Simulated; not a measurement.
# Ti3Co6Sn3, PBE: a self-consistent calculation at fixed positions

Program: an electronic-structure code (development build), plane waves with its own PAW datasets. The cell is a slab in vacuum. It was generated, and needn't be a real material.

## Input

Lengths are in Å, energies in eV and positions fractional. Keys for the starting density, mixing and convergence are left out.

```yaml
crystal:
  lattice:
    - [4.298704, 0.0, 0.0]
    - [0.118971, 4.332369, 0.0]
    - [0.0, 0.0, 19.66481]
  atoms:
    - { symbol: Ti, position: [0.894011, 0.106178, 0.125667] }
    - { symbol: Ti, position: [0.385928, 0.562422, 0.267245] }
    - { symbol: Ti, position: [0.909127, 0.07483, 0.415392] }
    - { symbol: Co, position: [0.91561, 0.57775, 0.029379] }
    - { symbol: Co, position: [0.342262, 0.08071, 0.199257] }
    - { symbol: Co, position: [0.919613, 0.575614, 0.358677] }
    - { symbol: Sn, position: [0.360852, 0.58204, 0.106161] }
    - { symbol: Sn, position: [0.854116, 0.109084, 0.27776] }
    - { symbol: Sn, position: [0.317864, 0.640395, 0.419557] }
    - { symbol: Co, position: [0.426849, 0.184707, 0.035428] }
    - { symbol: Co, position: [0.861009, 0.572193, 0.194958] }
    - { symbol: Co, position: [0.340776, 0.113279, 0.351955] }
kpoints:
  mp_grid: { grid: [4, 4, 1], shift: [0.5, 0.0, 0.0] }
magnetization:
  spin_polarized: false
scf:
  occupations: { method: fermi_dirac, width: 0.0858 }
  lower_state_search: "off"
hamiltonian:
  pseudopotentials: { kind: paw }
  xc: pbe
basis:
  ecutwfc: 420
```

## Result

- Free energy: -56323.8324 eV per cell, -4693.6527 eV per atom (its zero depends on the PAW datasets)
- Energy extrapolated to zero smearing: -56323.6305 eV per cell
- Valence electrons: 180
- k-points at the start of the run: 8
- Spin: not polarised

Electrons near each atom are the smooth valence density's integral over a sphere (radii in Å: Ti 1.40, Co 1.39, Sn 1.40). The spheres may overlap, only waves up to 11 Å⁻¹ are summed, and the values aren't ionic charges.

| Atom | Electrons |
|---|---|
| Ti 1 | 10.94 |
| Ti 2 | 11.05 |
| Ti 3 | 11.17 |
| Co 4 | 16.31 |
| Co 5 | 16.83 |
| Co 6 | 17.31 |
| Sn 7 | 12.55 |
| Sn 8 | 12.66 |
| Sn 9 | 12.77 |
| Co 10 | 16.49 |
| Co 11 | 16.85 |
| Co 12 | 17.13 |

Long-wave Fourier components of the smooth valence density, as its integral over the cell times exp(-iG·r), in electrons:

| h k l | d, Å | Re | Im |
|---|---|---|---|
| 0 0 1 | 19.665 | 16.6 | -120 |
| 0 0 2 | 9.832 | -11.8 | 2.46 |
| 0 0 3 | 6.555 | 24.7 | -34.4 |
| 0 0 4 | 4.916 | -11.1 | -4.84 |
| 0 1 0 | 4.332 | -10.2 | -9.74 |
| 1 0 0 | 4.297 | 9.08 | -10.2 |
| 0 1 1 | 4.231 | -16.4 | -5.08 |
| 0 1 -1 | 4.231 | -2.55 | -10.2 |
| 1 0 1 | 4.198 | -12.7 | -1.60 |
| 1 0 -1 | 4.198 | 0.01 | 11.2 |
| 0 1 2 | 3.965 | -11.4 | 7.44 |
| 0 1 -2 | 3.965 | -5.20 | -2.06 |
| 1 0 2 | 3.938 | 3.89 | 5.59 |
| 1 0 -2 | 3.938 | -5.27 | -9.74 |

This state isn't known to be the ground state.
